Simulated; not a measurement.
# Se4Hg4I4, r2SCAN: a self-consistent calculation at fixed positions

Program: an electronic-structure code (development build), plane waves with its own PAW datasets. The cell is a known structure type with other elements put in, then strained and with its atoms displaced. It was generated, and needn't be a real material.

## Input

Lengths are in Å, energies in eV and positions fractional. Keys for the starting density, mixing and convergence are left out.

```yaml
crystal:
  lattice:
    - [8.803898, 0.163867, 0.138603]
    - [0.194942, 10.072602, 0.21331]
    - [0.067914, 0.087858, 4.187333]
  atoms:
    - { symbol: Se, position: [0.852281, 0.045621, 0.284785] }
    - { symbol: Se, position: [0.144125, 0.932286, 0.755807] }
    - { symbol: Se, position: [0.351373, 0.462763, 0.220168] }
    - { symbol: Se, position: [0.661177, 0.570449, 0.757397] }
    - { symbol: Hg, position: [0.134228, 0.110174, 0.264189] }
    - { symbol: Hg, position: [0.897649, 0.879842, 0.80064] }
    - { symbol: Hg, position: [0.601706, 0.356695, 0.2322] }
    - { symbol: Hg, position: [0.370183, 0.618812, 0.774665] }
    - { symbol: I, position: [0.52308, 0.805626, 0.228091] }
    - { symbol: I, position: [0.465326, 0.161681, 0.738628] }
    - { symbol: I, position: [0.99943, 0.655059, 0.260591] }
    - { symbol: I, position: [0.983876, 0.332389, 0.751708] }
kpoints:
  mp_grid: { grid: [2, 2, 4], shift: [0.0, 0.0, 0.0] }
magnetization:
  spin_polarized: false
scf:
  occupations: { method: fermi_dirac, width: 0.0345 }
  lower_state_search: "off"
hamiltonian:
  pseudopotentials: { kind: paw }
  xc: r2scan
basis:
  ecutwfc: 500
```

## Result

- Free energy: -107331.2995 eV per cell, -8944.2750 eV per atom (its zero depends on the PAW datasets)
- Energy extrapolated to zero smearing: -107331.2652 eV per cell
- Valence electrons: 212
- k-points at the start of the run: 12
- Spin: not polarised

Electrons near each atom are the smooth valence density's integral over a sphere (radii in Å: Se 1.40, Hg 1.40, I 1.40). The spheres may overlap, only waves up to 11 Å⁻¹ are summed, and the values aren't ionic charges.

| Atom | Electrons |
|---|---|
| Se 1 | 14.91 |
| Se 2 | 15.14 |
| Se 3 | 15.12 |
| Se 4 | 14.77 |
| Hg 5 | 18.48 |
| Hg 6 | 18.70 |
| Hg 7 | 18.50 |
| Hg 8 | 18.60 |
| I 9 | 14.99 |
| I 10 | 15.02 |
| I 11 | 15.00 |
| I 12 | 14.99 |

Long-wave Fourier components of the smooth valence density, as its integral over the cell times exp(-iG·r), in electrons:

| h k l | d, Å | Re | Im |
|---|---|---|---|
| 0 1 0 | 10.061 | -0.40 | 4.65 |
| 1 0 0 | 8.796 | 1.48 | -3.83 |
| 1 1 0 | 6.747 | 38.7 | 2.72 |
| 1 -1 0 | 6.504 | 42.8 | -3.31 |
| 0 2 0 | 5.030 | 14.2 | -6.13 |
| 1 2 0 | 4.438 | -10.0 | 0.77 |
| 2 0 0 | 4.398 | 39.9 | 5.19 |
| 1 -2 0 | 4.299 | 28.4 | -12.3 |
| 0 0 1 | 4.183 | 8.33 | -0.24 |
| 2 1 0 | 4.085 | -15.9 | -4.46 |
| 2 -1 0 | 3.976 | 14.0 | -3.40 |
| 0 1 1 | 3.920 | -19.7 | 7.19 |
| 1 0 1 | 3.824 | -2.21 | 3.90 |
| 0 1 -1 | 3.807 | 9.91 | 5.67 |

This state isn't known to be the ground state.
